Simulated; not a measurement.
# In2Ce4, PBE: a self-consistent calculation at fixed positions

Program: an electronic-structure code (development build), plane waves with its own PAW datasets. The cell is a known structure type with other elements put in, then strained and with its atoms displaced. It was generated, and needn't be a real material.

## Input

Lengths are in Å, energies in eV and positions fractional. Keys for the starting density, mixing and convergence are left out.

```yaml
crystal:
  lattice:
    - [5.376395, -0.031622, 0.109911]
    - [-2.715583, 4.861243, 0.059016]
    - [0.137594, 0.164749, 6.859356]
  atoms:
    - { symbol: In, position: [0.410084, 0.696384, 0.207225] }
    - { symbol: In, position: [0.604177, 0.316792, 0.793255] }
    - { symbol: Ce, position: [0.309016, 0.711067, 0.75051] }
    - { symbol: Ce, position: [0.719567, 0.362925, 0.212101] }
    - { symbol: Ce, position: [0.017513, 0.026359, 0.9844] }
    - { symbol: Ce, position: [0.984195, 0.022429, 0.520393] }
kpoints:
  mp_grid: { grid: [4, 4, 3], shift: [0.0, 0.0, 0.0] }
magnetization:
  spin_polarized: false
scf:
  occupations: { method: fermi_dirac }
  lower_state_search: "off"
hamiltonian:
  pseudopotentials: { kind: paw }
  xc: pbe
basis:
  ecutwfc: 420
```

## Result

- Free energy: -37498.4748 eV per cell, -6249.7458 eV per atom (its zero depends on the PAW datasets)
- Energy extrapolated to zero smearing: -37498.0440 eV per cell
- Valence electrons: 74
- k-points at the start of the run: 26
- Spin: not polarised

Electrons near each atom are the smooth valence density's integral over a sphere (radii in Å: In 1.40, Ce 1.40). The spheres may overlap, only waves up to 11 Å⁻¹ are summed, and the values aren't ionic charges.

| Atom | Electrons |
|---|---|
| In 1 | 11.58 |
| In 2 | 11.66 |
| Ce 3 | 9.42 |
| Ce 4 | 9.41 |
| Ce 5 | 9.47 |
| Ce 6 | 9.37 |

Long-wave Fourier components of the smooth valence density, as its integral over the cell times exp(-iG·r), in electrons:

| h k l | d, Å | Re | Im |
|---|---|---|---|
| 0 0 1 | 6.849 | 8.62 | 2.51 |
| 0 1 0 | 4.841 | 1.10 | -0.43 |
| 1 -1 0 | 4.724 | -0.52 | 0.69 |
| 1 0 0 | 4.672 | -5.45 | 1.05 |
| 0 1 1 | 4.046 | 2.63 | 2.24 |
| 1 0 1 | 3.970 | -2.03 | 1.15 |
| 1 -1 1 | 3.912 | 6.51 | -2.40 |
| 0 1 -1 | 3.867 | -8.42 | -4.63 |
| 1 -1 -1 | 3.866 | -10.3 | -2.42 |
| 1 0 -1 | 3.758 | -6.09 | -0.46 |
| 0 0 2 | 3.425 | -14.2 | -2.76 |
| 0 1 2 | 2.861 | 21.2 | -2.01 |
| 1 0 2 | 2.843 | 18.0 | 0.07 |
| 1 -1 2 | 2.789 | 21.5 | 2.40 |

This state isn't known to be the ground state.
